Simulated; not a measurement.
# Ho2Si4C4, r2SCAN: a self-consistent calculation at fixed positions

Program: an electronic-structure code (development build), plane waves with its own PAW datasets. The cell is a known structure type with other elements put in, at an estimated volume. It was generated, and needn't be a real material.

## Input

Lengths are in Å, energies in eV and positions fractional. Keys for the starting density, mixing and convergence are left out.

```yaml
crystal:
  lattice:
    - [5.87797668, 0.0, 0.0]
    - [0.0, 5.87797668, 0.0]
    - [0.0, 0.0, 3.89132337]
  atoms:
    - { symbol: Ho, position: [0.0, 0.0, 0.0], spin: 4.0 }
    - { symbol: Ho, position: [0.5, 0.5, 0.0], spin: 4.0 }
    - { symbol: Si, position: [0.3626, 0.8626, 0.5] }
    - { symbol: Si, position: [0.1374, 0.3626, 0.5] }
    - { symbol: Si, position: [0.6374, 0.1374, 0.5] }
    - { symbol: Si, position: [0.8626, 0.6374, 0.5] }
    - { symbol: C, position: [0.162, 0.662, 0.5] }
    - { symbol: C, position: [0.338, 0.162, 0.5] }
    - { symbol: C, position: [0.838, 0.338, 0.5] }
    - { symbol: C, position: [0.662, 0.838, 0.5] }
kpoints:
  mp_grid: { grid: [3, 3, 5], shift: [0.5, 0.5, 0.0] }
magnetization:
  spin_polarized: true
scf:
  occupations: { method: fermi_dirac }
hamiltonian:
  pseudopotentials: { kind: paw }
  xc: r2scan
total_charge: 2
basis:
  ecutwfc: 500
```

## Result

- Free energy: -26249.9799 eV per cell, -2624.9980 eV per atom (its zero depends on the PAW datasets)
- Energy extrapolated to zero smearing: -26249.8931 eV per cell
- Valence electrons: 72
- k-points at the start of the run: 23 (the crystal's symmetry wasn't imposed)
- Spin: collinear
- Total spin moment of the cell: about 7.2 μB

Electrons near each atom are the smooth valence density's integral over a sphere (radii in Å: Ho 1.40, Si 1.40, C 1.06). The spheres may overlap, only waves up to 11 Å⁻¹ are summed, and the values aren't ionic charges. The spin moments are the program's own, from other spheres that don't overlap.

| Atom | Electrons | Spin moment, μB |
|---|---|---|
| Ho 1 | 18.75 | 3.60 |
| Ho 2 | 18.75 | 3.60 |
| Si 3 | 5.01 | 0.00 |
| Si 4 | 5.01 | 0.00 |
| Si 5 | 5.01 | 0.00 |
| Si 6 | 5.01 | 0.00 |
| C 7 | 4.32 | 0.00 |
| C 8 | 4.32 | 0.00 |
| C 9 | 4.32 | 0.00 |
| C 10 | 4.32 | 0.00 |

Long-wave Fourier components of the smooth valence density, as its integral over the cell times exp(-iG·r), in electrons:

| h k l | d, Å | Re | Im |
|---|---|---|---|
| 1 1 0 | 4.156 | 25.3 | 0.00 |
| 1 -1 0 | 4.156 | 25.3 | 0.00 |
| 0 0 1 | 3.891 | 12.2 | 0.00 |
| 0 2 0 | 2.939 | 21.5 | 0.00 |
| 2 0 0 | 2.939 | 21.5 | 0.00 |
| 1 1 1 | 2.841 | 30.1 | 0.00 |
| 1 1 -1 | 2.841 | 30.1 | 0.00 |
| 1 -1 1 | 2.841 | 30.1 | 0.00 |
| 1 -1 -1 | 2.841 | 30.1 | 0.00 |
| 1 2 0 | 2.629 | -4.59 | 0.00 |
| 1 -2 0 | 2.629 | 4.60 | 0.00 |
| 2 1 0 | 2.629 | 4.59 | 0.00 |
| 2 -1 0 | 2.629 | -4.60 | 0.00 |
| 0 2 1 | 2.345 | 25.7 | 0.00 |

This state isn't known to be the ground state. An open f shell has many self-consistent states, and a run often ends in a higher one.
